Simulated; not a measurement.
# Fe2F12Rb4N2, a composed functional: a self-consistent calculation at fixed positions

Program: an electronic-structure code (development build), plane waves with its own PAW datasets. The cell is disordered. It was generated, and needn't be a real material.

## Input

Lengths are in Å, energies in eV and positions fractional. Keys for the starting density, mixing and convergence are left out.

```yaml
crystal:
  lattice:
    - [7.841031, 0.447965, -0.733962]
    - [0.655884, 6.549469, 1.557213]
    - [0.078784, 1.410172, 6.475777]
  atoms:
    - { symbol: Fe, position: [0.174577, 0.940919, 0.648876], spin: 4.0 }
    - { symbol: Fe, position: [0.5116, 0.945528, 0.313289], spin: 4.0 }
    - { symbol: F, position: [0.282426, 0.463126, 0.005692], spin: 0.0 }
    - { symbol: F, position: [0.091028, 0.6205, 0.783582], spin: 0.0 }
    - { symbol: F, position: [0.377349, 0.840777, 0.939602], spin: 0.0 }
    - { symbol: F, position: [0.50002, 0.371894, 0.308041], spin: 0.0 }
    - { symbol: F, position: [0.297758, 0.789329, 0.446782], spin: 0.0 }
    - { symbol: F, position: [0.784735, 0.925685, 0.30035], spin: 0.0 }
    - { symbol: F, position: [0.847817, 0.137484, 0.400937], spin: 0.0 }
    - { symbol: F, position: [0.254317, 0.360752, 0.821126], spin: 0.0 }
    - { symbol: F, position: [0.907274, 0.905028, 0.665914], spin: 0.0 }
    - { symbol: F, position: [0.293432, 0.1145, 0.812122], spin: 0.0 }
    - { symbol: F, position: [0.040357, 0.767385, 0.935075], spin: 0.0 }
    - { symbol: F, position: [0.478446, 0.603821, 0.396222], spin: 0.0 }
    - { symbol: Rb, position: [0.717418, 0.638983, 0.067618], spin: 0.0 }
    - { symbol: Rb, position: [0.599797, 0.262328, 0.813957], spin: 0.0 }
    - { symbol: Rb, position: [0.058999, 0.096254, 0.104324], spin: 0.0 }
    - { symbol: Rb, position: [0.168277, 0.46485, 0.380691], spin: 0.0 }
    - { symbol: "N", position: [0.333612, 0.612308, 0.734553], spin: 0.0 }
    - { symbol: "N", position: [0.912843, 0.1673, 0.664485], spin: 0.0 }
kpoints:
  mp_grid: { grid: [3, 3, 3], shift: [0.0, 0.5, 0.5] }
magnetization:
  spin_polarized: true
scf:
  occupations: { method: fermi_dirac, width: 0.0459 }
hamiltonian:
  pseudopotentials: { kind: paw }
  xc: { exchange: { b88: 0.67, rpw86: 0.33 }, correlation: pbe }
total_charge: 1
basis:
  ecutwfc: 420
```

## Result

- Free energy: -32625.9673 eV per cell, -1631.2984 eV per atom (its zero depends on the PAW datasets)
- Energy extrapolated to zero smearing: -32625.9431 eV per cell
- Valence electrons: 161
- k-points at the start of the run: 14
- Spin: collinear
- Total spin moment of the cell: about 7.0 μB

Electrons near each atom are the smooth valence density's integral over a sphere (radii in Å: Fe 1.40, F 0.96, Rb 1.40, N 1.02). The spheres may overlap, only waves up to 11 Å⁻¹ are summed, and the values aren't ionic charges. The spin moments are the program's own, from other spheres that don't overlap.

| Atom | Electrons | Spin moment, μB |
|---|---|---|
| Fe 1 | 15.10 | 3.29 |
| Fe 2 | 14.74 | 3.27 |
| F 3 | 6.65 | -0.12 |
| F 4 | 6.66 | 0.21 |
| F 5 | 6.63 | 0.07 |
| F 6 | 6.58 | 0.10 |
| F 7 | 6.69 | 0.02 |
| F 8 | 6.63 | 0.07 |
| F 9 | 6.58 | 0.14 |
| F 10 | 6.68 | -0.16 |
| F 11 | 6.60 | 0.40 |
| F 12 | 6.66 | 0.07 |
| F 13 | 6.65 | 0.41 |
| F 14 | 6.65 | 0.16 |
| Rb 15 | 7.45 | 0.00 |
| Rb 16 | 7.48 | -0.01 |
| Rb 17 | 7.49 | 0.00 |
| Rb 18 | 7.49 | 0.00 |
| N 19 | 4.37 | -0.85 |
| N 20 | 4.30 | -0.33 |

Long-wave Fourier components of the smooth valence density, as its integral over the cell times exp(-iG·r), in electrons:

| h k l | d, Å | Re | Im |
|---|---|---|---|
| 1 0 0 | 7.747 | -3.80 | -32.5 |
| 0 1 0 | 6.004 | 20.5 | 14.8 |
| 0 0 1 | 5.920 | -6.22 | 7.20 |
| 0 1 1 | 5.661 | -13.4 | -1.35 |
| 1 1 0 | 5.212 | 19.1 | 10.0 |
| 1 0 -1 | 5.052 | -24.0 | -28.3 |
| 1 1 1 | 4.649 | -23.2 | 18.1 |
| 1 -1 -1 | 4.497 | -19.1 | -12.2 |
| 1 0 1 | 4.419 | 28.8 | 20.1 |
| 1 -1 0 | 4.385 | 3.10 | 8.49 |
| 2 0 0 | 3.873 | -3.71 | 0.93 |
| 2 1 0 | 3.553 | 4.21 | 10.5 |
| 0 1 -1 | 3.506 | -15.1 | -2.59 |
| 2 0 -1 | 3.467 | -7.44 | 13.1 |

This state isn't known to be the ground state.
